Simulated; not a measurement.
# O6Cd2Sn2, PBE with spin-orbit coupling: a self-consistent calculation at fixed positions

Program: an electronic-structure code (development build), plane waves with its own PAW datasets. The cell is a known structure type with other elements put in, at an estimated volume. It was generated, and needn't be a real material.

## Input

Lengths are in Å, energies in eV and positions fractional. Keys for the starting density, mixing and convergence are left out.

```yaml
crystal:
  lattice:
    - [2.632973, 4.560442, 0.0]
    - [-2.632973, 4.560442, 0.0]
    - [0.0, -3.040291, 5.140493]
  atoms:
    - { symbol: O, position: [0.5621, 0.9638, 0.7149] }
    - { symbol: O, position: [0.189, 0.5621, 0.7149] }
    - { symbol: O, position: [0.9638, 0.189, 0.7149] }
    - { symbol: O, position: [0.4379, 0.0362, 0.2851] }
    - { symbol: O, position: [0.811, 0.4379, 0.2851] }
    - { symbol: O, position: [0.0362, 0.811, 0.2851] }
    - { symbol: Cd, position: [0.36694, 0.36694, 0.10082] }
    - { symbol: Cd, position: [0.63306, 0.63306, 0.89918] }
    - { symbol: Sn, position: [0.15927, 0.15927, 0.47781] }
    - { symbol: Sn, position: [0.84073, 0.84073, 0.52219] }
kpoints:
  mp_grid: { grid: [4, 4, 4], shift: [0.0, 0.0, 0.5] }
magnetization:
  noncollinear: true
  spin_orbit: true
scf:
  occupations: { method: gaussian, width: 0.0219 }
hamiltonian:
  pseudopotentials: { kind: paw_fr }
  xc: pbe
basis:
  ecutwfc: 420
```

## Result

- Free energy: -31968.9006 eV per cell, -3196.8901 eV per atom (its zero depends on the PAW datasets)
- Energy extrapolated to zero smearing: -31968.9006 eV per cell
- Valence electrons: 104
- k-points at the start of the run: 64 (the crystal's symmetry wasn't imposed)
- Spin: spinor wavefunctions, with every site's spin moment under 0.01 μB

Electrons near each atom are the smooth valence density's integral over a sphere (radii in Å: O 0.95, Cd 1.40, Sn 1.40). The spheres may overlap, only waves up to 11 Å⁻¹ are summed, and the values aren't ionic charges.

| Atom | Electrons |
|---|---|
| O 1 | 5.80 |
| O 2 | 5.80 |
| O 3 | 5.80 |
| O 4 | 5.80 |
| O 5 | 5.80 |
| O 6 | 5.80 |
| Cd 7 | 18.65 |
| Cd 8 | 18.65 |
| Sn 9 | 13.42 |
| Sn 10 | 13.42 |

Long-wave Fourier components of the smooth valence density, as its integral over the cell times exp(-iG·r), in electrons:

| h k l | d, Å | Re | Im |
|---|---|---|---|
| 0 0 1 | 5.141 | -1.70 | 0.00 |
| 0 1 0 | 4.373 | -6.04 | 0.00 |
| 1 0 0 | 4.373 | -6.04 | 0.00 |
| 1 1 -1 | 4.373 | -6.04 | 0.00 |
| 1 1 0 | 3.925 | -15.4 | 0.00 |
| 0 1 -1 | 3.925 | -15.4 | 0.00 |
| 1 0 -1 | 3.925 | -15.4 | 0.00 |
| 0 1 1 | 2.944 | -34.4 | 0.00 |
| 1 0 1 | 2.944 | -34.4 | 0.00 |
| 1 1 -2 | 2.944 | -34.4 | 0.00 |
| 1 -1 0 | 2.633 | 27.7 | 0.00 |
| 1 2 -1 | 2.633 | 27.7 | 0.00 |
| 2 1 -1 | 2.633 | 27.7 | 0.00 |
| 0 0 2 | 2.570 | -1.07 | 0.00 |

This state isn't known to be the ground state.
